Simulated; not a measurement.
# CaN4Be4, PBE: a self-consistent calculation at fixed positions

Program: an electronic-structure code (development build), plane waves with its own PAW datasets. The cell is a crystal's, with a point defect. It was generated, and needn't be a real material.

## Input

Lengths are in Å, energies in eV and positions fractional. Keys for the starting density, mixing and convergence are left out.

```yaml
crystal:
  lattice:
    - [4.729033, 2.708651, 0.045558]
    - [-1.569244, 2.696353, 0.015226]
    - [1.606005, 2.747846, 5.354152]
  atoms:
    - { symbol: Ca, position: [0.973642, 0.954268, 0.034948] }
    - { symbol: "N", position: [0.970092, 0.420664, 0.282475] }
    - { symbol: "N", position: [0.522711, 0.820311, 0.308923] }
    - { symbol: "N", position: [0.455684, 0.102977, 0.72866] }
    - { symbol: "N", position: [0.960903, 0.696079, 0.726218] }
    - { symbol: Be, position: [0.306916, 0.608264, 0.655421] }
    - { symbol: Be, position: [0.891235, 0.239499, 0.587424] }
    - { symbol: Be, position: [0.163766, 0.80205, 0.376044] }
    - { symbol: Be, position: [0.593429, 0.275873, 0.388471] }
kpoints:
  mp_grid: { grid: [4, 6, 4], shift: [0.5, 0.5, 0.5] }
magnetization:
  spin_polarized: false
scf:
  occupations: { method: fermi_dirac }
  lower_state_search: "off"
hamiltonian:
  pseudopotentials: { kind: paw }
  xc: pbe
basis:
  ecutwfc: 420
```

## Result

- Free energy: -3726.0899 eV per cell, -414.0100 eV per atom (its zero depends on the PAW datasets)
- Energy extrapolated to zero smearing: -3726.0055 eV per cell
- Valence electrons: 38
- k-points at the start of the run: 48
- Spin: not polarised

Electrons near each atom are the smooth valence density's integral over a sphere (radii in Å: Ca 1.40, N 1.02, Be 1.31). The spheres may overlap, only waves up to 11 Å⁻¹ are summed, and the values aren't ionic charges.

| Atom | Electrons |
|---|---|
| Ca 1 | 9.24 |
| N 2 | 4.98 |
| N 3 | 4.94 |
| N 4 | 4.68 |
| N 5 | 4.86 |
| Be 6 | 2.94 |
| Be 7 | 2.86 |
| Be 8 | 2.54 |
| Be 9 | 3.34 |

Long-wave Fourier components of the smooth valence density, as its integral over the cell times exp(-iG·r), in electrons:

| h k l | d, Å | Re | Im |
|---|---|---|---|
| 0 0 1 | 5.323 | 0.30 | -1.44 |
| 1 0 1 | 4.884 | 9.91 | -0.41 |
| 1 0 0 | 4.818 | 7.71 | 1.91 |
| 0 1 1 | 3.002 | 5.81 | 2.49 |
| 1 0 2 | 2.997 | 4.34 | -3.50 |
| 0 1 0 | 2.986 | 5.08 | 4.14 |
| 1 0 -1 | 2.951 | 4.19 | 1.80 |
| 2 0 1 | 2.725 | -0.83 | -0.31 |
| 1 -1 0 | 2.716 | -1.69 | -2.19 |
| 1 1 1 | 2.699 | -1.91 | 1.30 |
| 0 0 2 | 2.662 | -6.23 | -0.44 |
| 2 0 2 | 2.442 | -2.42 | -1.88 |
| 1 1 2 | 2.424 | 14.8 | -0.56 |
| 1 -1 -1 | 2.419 | -1.45 | -1.56 |

This state isn't known to be the ground state.
